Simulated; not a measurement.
# Rb2O6N2, r2SCAN: a self-consistent calculation at fixed positions

Program: an electronic-structure code (development build), plane waves with its own PAW datasets. The cell is a known structure type with other elements put in, at an estimated volume, with no exact symmetry. It was generated, and needn't be a real material.

## Input

Lengths are in Å, energies in eV and positions fractional. Keys for the starting density, mixing and convergence are left out.

```yaml
crystal:
  lattice:
    - [5.6105733, 0.02107016, 0.00258014]
    - [0.01926266, 5.29576972, 0.00428316]
    - [0.00218428, 0.00396667, 4.76773963]
  atoms:
    - { symbol: Rb, position: [0.995984, 0.499578, 0.599315] }
    - { symbol: Rb, position: [0.503738, 0.000511, 0.399014] }
    - { symbol: O, position: [0.000132, 0.996254, 0.262153] }
    - { symbol: O, position: [0.497072, 0.506569, 0.738236] }
    - { symbol: O, position: [0.189893, 0.995057, 0.870368] }
    - { symbol: O, position: [0.808145, 0.00365, 0.875815] }
    - { symbol: O, position: [0.688021, 0.496291, 0.125123] }
    - { symbol: O, position: [0.318425, 0.496536, 0.132078] }
    - { symbol: "N", position: [0.998758, 0.011559, 0.99459] }
    - { symbol: "N", position: [0.498052, 0.499298, 0.994872] }
kpoints:
  mp_grid: { grid: [3, 4, 4], shift: [0.0, 0.0, 0.0] }
magnetization:
  spin_polarized: false
scf:
  occupations: { method: fermi_dirac }
  lower_state_search: "off"
hamiltonian:
  pseudopotentials: { kind: paw }
  xc: r2scan
basis:
  ecutwfc: 500
```

## Result

- Free energy: -10731.6593 eV per cell, -1073.1659 eV per atom (its zero depends on the PAW datasets)
- Energy extrapolated to zero smearing: -10731.6593 eV per cell
- Valence electrons: 64
- k-points at the start of the run: 26
- Spin: not polarised

Electrons near each atom are the smooth valence density's integral over a sphere (radii in Å: Rb 1.40, O 0.95, N 1.02). The spheres may overlap, only waves up to 11 Å⁻¹ are summed, and the values aren't ionic charges.

| Atom | Electrons |
|---|---|
| Rb 1 | 7.48 |
| Rb 2 | 7.48 |
| O 3 | 5.97 |
| O 4 | 6.08 |
| O 5 | 6.06 |
| O 6 | 6.10 |
| O 7 | 6.07 |
| O 8 | 6.14 |
| N 9 | 6.92 |
| N 10 | 7.14 |

Long-wave Fourier components of the smooth valence density, as the integral over the cell of the density times exp(-iG·r), in electrons:

| h k l | d, Å | Re | Im |
|---|---|---|---|
| 1 0 0 | 5.611 | -0.38 | 0.33 |
| 0 1 0 | 5.296 | -0.02 | -0.20 |
| 0 0 1 | 4.768 | 11.5 | 0.07 |
| 1 1 0 | 3.865 | 14.1 | -0.14 |
| 1 -1 0 | 3.837 | 13.5 | 0.29 |
| 1 0 1 | 3.635 | -0.13 | 1.77 |
| 1 0 -1 | 3.631 | -0.35 | -1.52 |
| 0 1 1 | 3.546 | -0.21 | -2.06 |
| 0 1 -1 | 3.540 | 0.32 | 1.31 |
| 1 1 1 | 3.005 | 17.1 | -0.01 |
| 1 1 -1 | 3.000 | 16.0 | -0.25 |
| 1 -1 -1 | 2.990 | 16.3 | 0.31 |
| 1 -1 1 | 2.988 | 16.0 | -0.09 |
| 2 0 0 | 2.805 | 9.13 | 0.42 |

This state isn't known to be the ground state.
